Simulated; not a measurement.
# Si4Mn, PBE: a self-consistent calculation at fixed positions

Program: an electronic-structure code (development build), plane waves with its own PAW datasets. The cell is a known structure type with other elements put in, then strained and with its atoms displaced. It was generated, and needn't be a real material.

## Input

Lengths are in Å, energies in eV and positions fractional. Keys for the starting density, mixing and convergence are left out.

```yaml
crystal:
  lattice:
    - [1.503662, 3.508547, 3.240872]
    - [1.456811, -3.422437, 3.169608]
    - [2.006277, -0.019037, -3.190798]
  atoms:
    - { symbol: Si, position: [0.535667, 0.860148, 0.193151] }
    - { symbol: Si, position: [0.137371, 0.459786, 0.80725] }
    - { symbol: Si, position: [0.475285, 0.130003, 0.796405] }
    - { symbol: Si, position: [0.858143, 0.529218, 0.193769] }
    - { symbol: Mn, position: [0.993968, 0.99014, 0.977042] }
kpoints:
  mp_grid: { grid: [4, 4, 6], shift: [0.5, 0.0, 0.5] }
magnetization:
  spin_polarized: false
scf:
  occupations: { method: fermi_dirac }
  lower_state_search: "off"
hamiltonian:
  pseudopotentials: { kind: paw }
  xc: pbe
basis:
  ecutwfc: 420
```

## Result

- Free energy: -6439.4105 eV per cell, -1287.8821 eV per atom (its zero depends on the PAW datasets)
- Energy extrapolated to zero smearing: -6439.3083 eV per cell
- Valence electrons: 31
- k-points at the start of the run: 48
- Spin: not polarised

Electrons near each atom are the smooth valence density's integral over a sphere (radii in Å: Si 1.40, Mn 1.40). The spheres may overlap, only waves up to 11 Å⁻¹ are summed, and the values aren't ionic charges.

| Atom | Electrons |
|---|---|
| Si 1 | 3.82 |
| Si 2 | 3.74 |
| Si 3 | 3.82 |
| Si 4 | 3.81 |
| Mn 5 | 14.45 |

Long-wave Fourier components of the smooth valence density, as its integral over the cell times exp(-iG·r), in electrons:

| h k l | d, Å | Re | Im |
|---|---|---|---|
| 1 0 0 | 4.551 | 11.0 | 0.69 |
| 0 1 0 | 4.451 | 11.1 | 0.72 |
| 1 -1 0 | 3.465 | 8.32 | -0.14 |
| 1 0 -1 | 3.324 | 8.20 | -1.11 |
| 0 1 -1 | 3.297 | 8.07 | -0.98 |
| 1 1 -1 | 3.199 | 12.5 | -0.48 |
| 0 0 1 | 3.159 | 12.4 | 1.59 |
| 1 1 0 | 2.959 | 7.00 | 0.97 |
| 2 0 -1 | 2.375 | 8.46 | -0.68 |
| 1 -1 1 | 2.339 | 8.32 | 1.04 |
| 1 -1 -1 | 2.330 | 8.26 | -1.39 |
| 0 2 -1 | 2.326 | 8.39 | -0.17 |
| 2 0 0 | 2.275 | 8.91 | 0.60 |
| 2 1 -1 | 2.236 | 8.70 | 0.00 |

This state isn't known to be the ground state.
